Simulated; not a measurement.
# Ni2V4Pb8, PBE: a self-consistent calculation at fixed positions

Program: an electronic-structure code (development build), plane waves with its own PAW datasets. The cell is a known structure type with other elements put in, at an estimated volume. It was generated, and needn't be a real material.

## Input

Lengths are in Å, energies in eV and positions fractional. Keys for the starting density, mixing and convergence are left out.

```yaml
crystal:
  lattice:
    - [0.0, 5.618468, 5.618468]
    - [5.618468, 0.0, 5.618468]
    - [5.618468, 5.618468, 0.0]
  atoms:
    - { symbol: Ni, position: [0.0, 0.0, 0.0] }
    - { symbol: Ni, position: [0.25, 0.25, 0.25] }
    - { symbol: V, position: [0.625, 0.625, 0.625] }
    - { symbol: V, position: [0.125, 0.625, 0.625] }
    - { symbol: V, position: [0.625, 0.625, 0.125] }
    - { symbol: V, position: [0.625, 0.125, 0.625] }
    - { symbol: Pb, position: [0.386, 0.386, 0.386] }
    - { symbol: Pb, position: [0.408, 0.864, 0.864] }
    - { symbol: Pb, position: [0.386, 0.386, 0.842] }
    - { symbol: Pb, position: [0.864, 0.408, 0.864] }
    - { symbol: Pb, position: [0.842, 0.386, 0.386] }
    - { symbol: Pb, position: [0.864, 0.864, 0.864] }
    - { symbol: Pb, position: [0.386, 0.842, 0.386] }
    - { symbol: Pb, position: [0.864, 0.864, 0.408] }
kpoints:
  mp_grid: { grid: [3, 3, 3], shift: [0.0, 0.0, 0.0] }
magnetization:
  spin_polarized: false
scf:
  occupations: { method: gaussian, width: 0.0364 }
  lower_state_search: "off"
hamiltonian:
  pseudopotentials: { kind: paw }
  xc: pbe
basis:
  ecutwfc: 420
```

## Result

- Free energy: -118567.5859 eV per cell, -8469.1133 eV per atom (its zero depends on the PAW datasets)
- Energy extrapolated to zero smearing: -118567.5720 eV per cell
- Valence electrons: 200
- k-points at the start of the run: 4
- Spin: not polarised

Electrons near each atom are the smooth valence density's integral over a sphere (radii in Å: Ni 1.38, V 1.40, Pb 1.40). The spheres may overlap, only waves up to 11 Å⁻¹ are summed, and the values aren't ionic charges.

| Atom | Electrons |
|---|---|
| Ni 1 | 17.41 |
| Ni 2 | 17.41 |
| V 3 | 12.20 |
| V 4 | 12.20 |
| V 5 | 12.20 |
| V 6 | 12.20 |
| Pb 7 | 12.19 |
| Pb 8 | 12.19 |
| Pb 9 | 12.19 |
| Pb 10 | 12.19 |
| Pb 11 | 12.19 |
| Pb 12 | 12.19 |
| Pb 13 | 12.19 |
| Pb 14 | 12.19 |

Long-wave Fourier components of the smooth valence density, as its integral over the cell times exp(-iG·r), in electrons:

| h k l | d, Å | Re | Im |
|---|---|---|---|
| 0 0 1 | 6.488 | -6.59 | 6.59 |
| 0 1 0 | 6.488 | -6.59 | 6.59 |
| 1 0 0 | 6.488 | -6.59 | 6.59 |
| 1 1 1 | 6.488 | -6.59 | -6.59 |
| 0 1 -1 | 3.973 | 31.8 | 0.00 |
| 1 0 -1 | 3.973 | 31.8 | 0.00 |
| 1 1 2 | 3.973 | 31.8 | 0.00 |
| 1 -1 0 | 3.973 | 31.8 | 0.00 |
| 1 2 1 | 3.973 | 31.8 | 0.00 |
| 2 1 1 | 3.973 | 31.8 | 0.00 |
| 0 1 2 | 3.388 | 25.4 | 25.4 |
| 0 2 1 | 3.388 | 25.4 | 25.4 |
| 1 0 2 | 3.388 | 25.4 | 25.4 |
| 1 1 -1 | 3.388 | 25.4 | -25.4 |

This state isn't known to be the ground state.
